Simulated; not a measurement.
# Bi2Nd4, a composed functional: a self-consistent calculation at fixed positions

Program: an electronic-structure code (development build), plane waves with its own PAW datasets. The cell is a known structure type with other elements put in, at an estimated volume. It was generated, and needn't be a real material.

## Input

Lengths are in Å, energies in eV and positions fractional. Keys for the starting density, mixing and convergence are left out.

```yaml
crystal:
  lattice:
    - [0.0, 4.24790702, 4.24790702]
    - [4.24790702, 0.0, 4.24790702]
    - [4.24790702, 4.24790702, 0.0]
  atoms:
    - { symbol: Bi, position: [0.0, 0.0, 0.0] }
    - { symbol: Bi, position: [0.25, 0.25, 0.25] }
    - { symbol: Nd, position: [0.625, 0.625, 0.625] }
    - { symbol: Nd, position: [0.125, 0.625, 0.625] }
    - { symbol: Nd, position: [0.625, 0.625, 0.125] }
    - { symbol: Nd, position: [0.625, 0.125, 0.625] }
kpoints:
  mp_grid: { grid: [4, 4, 4], shift: [0.0, 0.0, 0.0] }
magnetization:
  spin_polarized: false
scf:
  occupations: { method: cold, width: 0.0257 }
  lower_state_search: "off"
hamiltonian:
  pseudopotentials: { kind: paw }
  xc: { exchange: { pbe: 0.2, b88: 0.8 }, correlation: pbesol }
basis:
  ecutwfc: 420
```

## Result

- Free energy: -54347.9743 eV per cell, -9057.9957 eV per atom (its zero depends on the PAW datasets)
- Energy extrapolated to zero smearing: -54347.9720 eV per cell
- Valence electrons: 86
- k-points at the start of the run: 8
- Spin: not polarised

Electrons near each atom are the smooth valence density's integral over a sphere (radii in Å: Bi 1.40, Nd 1.40). The spheres may overlap, only waves up to 11 Å⁻¹ are summed, and the values aren't ionic charges.

| Atom | Electrons |
|---|---|
| Bi 1 | 12.95 |
| Bi 2 | 12.95 |
| Nd 3 | 11.95 |
| Nd 4 | 11.95 |
| Nd 5 | 11.95 |
| Nd 6 | 11.95 |

Long-wave Fourier components of the smooth valence density, as its integral over the cell times exp(-iG·r), in electrons:

| h k l | d, Å | Re | Im |
|---|---|---|---|
| 0 0 1 | 4.905 | -2.99 | 2.99 |
| 0 1 0 | 4.905 | -2.99 | 2.99 |
| 1 0 0 | 4.905 | -2.99 | 2.99 |
| 1 1 1 | 4.905 | -2.99 | -2.99 |
| 0 1 -1 | 3.004 | 16.1 | 0.00 |
| 1 0 -1 | 3.004 | 16.1 | 0.00 |
| 1 1 2 | 3.004 | 16.1 | 0.00 |
| 1 2 1 | 3.004 | 16.1 | 0.00 |
| 1 -1 0 | 3.004 | 16.1 | 0.00 |
| 2 1 1 | 3.004 | 16.1 | 0.00 |
| 0 1 2 | 2.562 | 13.8 | 13.8 |
| 0 2 1 | 2.562 | 13.8 | 13.8 |
| 1 0 2 | 2.562 | 13.8 | 13.8 |
| 1 1 -1 | 2.562 | 13.8 | -13.8 |

This state isn't known to be the ground state.
